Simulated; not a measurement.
# In8Yb2Ni2, PBE: a self-consistent calculation at fixed positions

Program: an electronic-structure code (development build), plane waves with its own PAW datasets. The cell is strained, with displaced atoms. It was generated, and needn't be a real material.

## Input

Lengths are in Å, energies in eV and positions fractional. Keys for the starting density, mixing and convergence are left out.

```yaml
crystal:
  lattice:
    - [4.250359, 0.071603, 0.023629]
    - [1.989999, -8.207617, 0.039691]
    - [-0.039103, 0.024435, -7.204161]
  atoms:
    - { symbol: In, position: [0.481357, 0.012675, 0.99838] }
    - { symbol: In, position: [0.52108, 0.996518, 0.510788] }
    - { symbol: In, position: [0.987701, 0.128863, 0.753535] }
    - { symbol: In, position: [0.062807, 0.843699, 0.258515] }
    - { symbol: Yb, position: [0.134794, 0.760497, 0.744755] }
    - { symbol: Yb, position: [0.872087, 0.26398, 0.262096] }
    - { symbol: In, position: [0.30805, 0.379341, 0.952079] }
    - { symbol: In, position: [0.722254, 0.613547, 0.475981] }
    - { symbol: In, position: [0.696659, 0.6268, 0.04122] }
    - { symbol: In, position: [0.305668, 0.358819, 0.564456] }
    - { symbol: Ni, position: [0.752523, 0.444461, 0.745585] }
    - { symbol: Ni, position: [0.240001, 0.541423, 0.248413] }
kpoints:
  mp_grid: { grid: [4, 3, 3], shift: [0.5, 0.0, 0.5] }
magnetization:
  spin_polarized: false
scf:
  occupations: { method: fermi_dirac }
  lower_state_search: "off"
hamiltonian:
  pseudopotentials: { kind: paw }
  xc: pbe
basis:
  ecutwfc: 420
```

## Result

- Free energy: -84054.7793 eV per cell, -7004.5649 eV per atom (its zero depends on the PAW datasets)
- Energy extrapolated to zero smearing: -84054.6466 eV per cell
- Valence electrons: 188
- k-points at the start of the run: 18
- Spin: not polarised

Electrons near each atom are the smooth valence density's integral over a sphere (radii in Å: In 1.40, Yb 1.40, Ni 1.38). The spheres may overlap, only waves up to 11 Å⁻¹ are summed, and the values aren't ionic charges.

| Atom | Electrons |
|---|---|
| In 1 | 11.51 |
| In 2 | 11.52 |
| In 3 | 11.65 |
| In 4 | 11.54 |
| Yb 5 | 22.06 |
| Yb 6 | 22.04 |
| In 7 | 11.72 |
| In 8 | 11.68 |
| In 9 | 11.62 |
| In 10 | 11.72 |
| Ni 11 | 17.90 |
| Ni 12 | 17.77 |

Long-wave Fourier components of the smooth valence density, as its integral over the cell times exp(-iG·r), in electrons:

| h k l | d, Å | Re | Im |
|---|---|---|---|
| 0 1 0 | 8.240 | -28.3 | -1.93 |
| 0 0 1 | 7.204 | -2.89 | 4.28 |
| 0 1 -1 | 5.442 | 6.34 | -3.68 |
| 0 1 1 | 5.404 | -6.81 | 4.53 |
| 1 0 0 | 4.147 | 15.1 | -2.78 |
| 0 2 0 | 4.120 | 1.95 | 6.25 |
| 1 1 0 | 4.081 | 14.2 | -2.30 |
| 1 0 -1 | 3.608 | -5.03 | -1.47 |
| 0 0 2 | 3.602 | -36.4 | -2.37 |
| 0 2 -1 | 3.587 | 11.3 | -3.72 |
| 1 0 1 | 3.580 | -1.27 | -6.24 |
| 1 1 -1 | 3.570 | -6.18 | -1.72 |
| 0 2 1 | 3.566 | -6.26 | -1.24 |
| 1 1 1 | 3.532 | 5.77 | 2.10 |

This state isn't known to be the ground state.
